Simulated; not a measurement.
# In2Eu2Ag2, a composed functional: a self-consistent calculation at fixed positions

Program: an electronic-structure code (development build), plane waves with its own PAW datasets. The cell is a known structure type with other elements put in, then strained and with its atoms displaced. It was generated, and needn't be a real material.

## Input

Lengths are in Å, energies in eV and positions fractional. Keys for the starting density, mixing and convergence are left out.

```yaml
crystal:
  lattice:
    - [2.372348, 4.167975, -0.035405]
    - [-2.437388, 4.205525, -0.049303]
    - [0.02421, -0.085192, 8.40233]
  atoms:
    - { symbol: In, position: [0.372618, 0.29387, 0.279149] }
    - { symbol: In, position: [0.775888, 0.627528, 0.735013] }
    - { symbol: Eu, position: [0.952687, 0.052288, 0.990808] }
    - { symbol: Eu, position: [0.955809, 0.023855, 0.484114] }
    - { symbol: Ag, position: [0.344591, 0.421516, 0.745286] }
    - { symbol: Ag, position: [0.626131, 0.648906, 0.220514] }
kpoints:
  mp_grid: { grid: [4, 4, 2], shift: [0.0, 0.5, 0.0] }
magnetization:
  spin_polarized: false
scf:
  occupations: { method: fermi_dirac }
  lower_state_search: standard
hamiltonian:
  pseudopotentials: { kind: paw }
  xc: { exchange: r2scan, correlation: pbe }
basis:
  ecutwfc: 500
```

## Result

- Free energy: -43974.2592 eV per cell, -7329.0432 eV per atom (its zero depends on the PAW datasets)
- Energy extrapolated to zero smearing: -43974.0971 eV per cell
- Valence electrons: 98
- k-points at the start of the run: 16
- Spin: not polarised

Electrons near each atom are the smooth valence density's integral over a sphere (radii in Å: In 1.40, Eu 1.40, Ag 1.40). The spheres may overlap, only waves up to 11 Å⁻¹ are summed, and the values aren't ionic charges.

| Atom | Electrons |
|---|---|
| In 1 | 11.56 |
| In 2 | 11.64 |
| Eu 3 | 14.59 |
| Eu 4 | 14.63 |
| Ag 5 | 18.21 |
| Ag 6 | 18.11 |

Long-wave Fourier components of the smooth valence density, as its integral over the cell times exp(-iG·r), in electrons:

| h k l | d, Å | Re | Im |
|---|---|---|---|
| 0 0 1 | 8.401 | -0.51 | -0.21 |
| 0 0 2 | 4.200 | -24.0 | -0.95 |
| 0 1 0 | 4.198 | -8.33 | -3.05 |
| 1 1 0 | 4.186 | 10.6 | 4.14 |
| 1 0 0 | 4.143 | -1.16 | 7.69 |
| 0 1 -1 | 3.778 | -4.04 | 10.0 |
| 1 1 -1 | 3.777 | 16.9 | -6.14 |
| 0 1 1 | 3.733 | 2.79 | -7.22 |
| 1 0 -1 | 3.723 | -7.74 | -6.20 |
| 1 1 1 | 3.717 | -14.4 | -5.47 |
| 1 0 1 | 3.708 | 6.45 | 11.8 |
| 1 1 -2 | 2.995 | 36.0 | -5.29 |
| 0 1 -2 | 2.992 | 35.7 | -13.0 |
| 1 0 -2 | 2.957 | 31.6 | 0.69 |

This state isn't known to be the ground state.
